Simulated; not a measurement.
# Rb2Be6S6, a composed functional: a self-consistent calculation at fixed positions

Program: an electronic-structure code (development build), plane waves with its own PAW datasets. The cell is a known structure type with other elements put in, at an estimated volume. It was generated, and needn't be a real material.

## Input

Lengths are in Å, energies in eV and positions fractional. Keys for the starting density, mixing and convergence are left out.

```yaml
crystal:
  lattice:
    - [6.404718, 0.0, 0.0]
    - [-0.494709, 6.385582, 0.0]
    - [-0.494709, -0.534518, 6.363175]
  atoms:
    - { symbol: Rb, position: [0.18894, 0.18894, 0.18894] }
    - { symbol: Rb, position: [0.81106, 0.81106, 0.81106] }
    - { symbol: Be, position: [0.22024, 0.40792, 0.54803] }
    - { symbol: Be, position: [0.54803, 0.22024, 0.40792] }
    - { symbol: Be, position: [0.40792, 0.54803, 0.22024] }
    - { symbol: Be, position: [0.77976, 0.59208, 0.45197] }
    - { symbol: Be, position: [0.45197, 0.77976, 0.59208] }
    - { symbol: Be, position: [0.59208, 0.45197, 0.77976] }
    - { symbol: S, position: [0.37551, 0.13347, 0.7199] }
    - { symbol: S, position: [0.7199, 0.37551, 0.13347] }
    - { symbol: S, position: [0.13347, 0.7199, 0.37551] }
    - { symbol: S, position: [0.62449, 0.86653, 0.2801] }
    - { symbol: S, position: [0.2801, 0.62449, 0.86653] }
    - { symbol: S, position: [0.86653, 0.2801, 0.62449] }
kpoints:
  mp_grid: { grid: [3, 3, 3], shift: [0.0, 0.0, 0.0] }
magnetization:
  spin_polarized: false
scf:
  occupations: { method: tetrahedron }
  lower_state_search: "off"
hamiltonian:
  pseudopotentials: { kind: paw }
  xc: { exchange: rpbe, correlation: lyp }
basis:
  ecutwfc: 420
```

## Result

- Free energy: -12549.6782 eV per cell, -896.4056 eV per atom (its zero depends on the PAW datasets)
- Valence electrons: 66
- k-points at the start of the run: 6
- Spin: not polarised

Electrons near each atom are the smooth valence density's integral over a sphere (radii in Å: Rb 1.40, Be 1.31, S 1.32). The spheres may overlap, only waves up to 11 Å⁻¹ are summed, and the values aren't ionic charges.

| Atom | Electrons |
|---|---|
| Rb 1 | 7.55 |
| Rb 2 | 7.55 |
| Be 3 | 1.63 |
| Be 4 | 1.63 |
| Be 5 | 1.63 |
| Be 6 | 1.63 |
| Be 7 | 1.63 |
| Be 8 | 1.63 |
| S 9 | 5.31 |
| S 10 | 5.31 |
| S 11 | 5.31 |
| S 12 | 5.31 |
| S 13 | 5.31 |
| S 14 | 5.31 |

Long-wave Fourier components of the smooth valence density, as its integral over the cell times exp(-iG·r), in electrons:

| h k l | d, Å | Re | Im |
|---|---|---|---|
| 0 0 1 | 6.363 | -1.62 | 0.00 |
| 0 1 0 | 6.363 | -1.62 | 0.00 |
| 1 0 0 | 6.363 | -1.62 | 0.00 |
| 0 1 -1 | 4.700 | 1.65 | 0.00 |
| 1 0 -1 | 4.700 | 1.65 | 0.00 |
| 1 -1 0 | 4.700 | 1.65 | 0.00 |
| 0 1 1 | 4.322 | -3.98 | 0.00 |
| 1 0 1 | 4.322 | -3.98 | 0.00 |
| 1 1 0 | 4.322 | -3.98 | 0.00 |
| 1 1 -1 | 3.781 | 5.69 | 0.00 |
| 1 -1 1 | 3.781 | 5.69 | 0.00 |
| 1 -1 -1 | 3.781 | 5.69 | 0.00 |
| 1 1 1 | 3.400 | -4.52 | 0.00 |
| 0 0 2 | 3.182 | -12.0 | 0.00 |

This state isn't known to be the ground state.
